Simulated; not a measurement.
# Th2Co4, a composed functional: a self-consistent calculation at fixed positions

Program: an electronic-structure code (development build), plane waves with its own PAW datasets. The cell is disordered. It was generated, and needn't be a real material.

## Input

Lengths are in Å, energies in eV and positions fractional. Keys for the starting density, mixing and convergence are left out.

```yaml
crystal:
  lattice:
    - [6.188557, 0.494273, 0.756356]
    - [0.28775, 5.478267, 0.270391]
    - [-0.073805, -0.704433, 4.782831]
  atoms:
    - { symbol: Th, position: [0.492902, 0.206008, 0.268891] }
    - { symbol: Th, position: [0.281762, 0.777038, 0.714192] }
    - { symbol: Co, position: [0.000974, 0.08048, 0.241179] }
    - { symbol: Co, position: [0.771431, 0.841005, 0.785354] }
    - { symbol: Co, position: [0.810797, 0.328261, 0.757925] }
    - { symbol: Co, position: [0.055871, 0.548485, 0.215821] }
kpoints:
  mp_grid: { grid: [3, 4, 4], shift: [0.5, 0.0, 0.0] }
magnetization:
  spin_polarized: false
scf:
  occupations: { method: fermi_dirac }
  lower_state_search: "off"
hamiltonian:
  pseudopotentials: { kind: paw }
  xc:
    exchange: { pbe: { weight: 1.0, kappa: 0.922, mu: 0.2054 } }
    correlation: { pbe: { weight: 1.0, beta: 0.0486 } }
basis:
  ecutwfc: 420
```

## Result

- Free energy: -46948.3256 eV per cell, -7824.7209 eV per atom (its zero depends on the PAW datasets)
- Energy extrapolated to zero smearing: -46948.0446 eV per cell
- Valence electrons: 92
- k-points at the start of the run: 26
- Spin: not polarised

Electrons near each atom are the smooth valence density's integral over a sphere (radii in Å: Th 1.40, Co 1.39). The spheres may overlap, only waves up to 11 Å⁻¹ are summed, and the values aren't ionic charges.

| Atom | Electrons |
|---|---|
| Th 1 | 8.44 |
| Th 2 | 8.43 |
| Co 3 | 16.19 |
| Co 4 | 16.13 |
| Co 5 | 16.06 |
| Co 6 | 16.14 |

Long-wave Fourier components of the smooth valence density, as its integral over the cell times exp(-iG·r), in electrons:

| h k l | d, Å | Re | Im |
|---|---|---|---|
| 1 0 0 | 6.159 | 27.9 | 15.6 |
| 0 1 0 | 5.407 | 3.42 | -3.25 |
| 0 0 1 | 4.784 | 5.63 | -0.18 |
| 1 1 0 | 4.396 | 3.58 | 4.04 |
| 1 0 1 | 3.993 | -21.2 | -11.3 |
| 0 1 -1 | 3.800 | 11.3 | 0.87 |
| 1 -1 0 | 3.796 | -9.77 | 6.50 |
| 1 0 -1 | 3.595 | 30.9 | 19.0 |
| 0 1 1 | 3.399 | -11.8 | 2.96 |
| 1 1 -1 | 3.260 | -12.9 | -0.22 |
| 1 1 1 | 3.215 | 4.60 | 5.27 |
| 1 -1 1 | 3.209 | -0.47 | -1.25 |
| 2 0 0 | 3.080 | 1.05 | 5.32 |
| 2 1 0 | 2.863 | 6.07 | -6.14 |

This state isn't known to be the ground state.
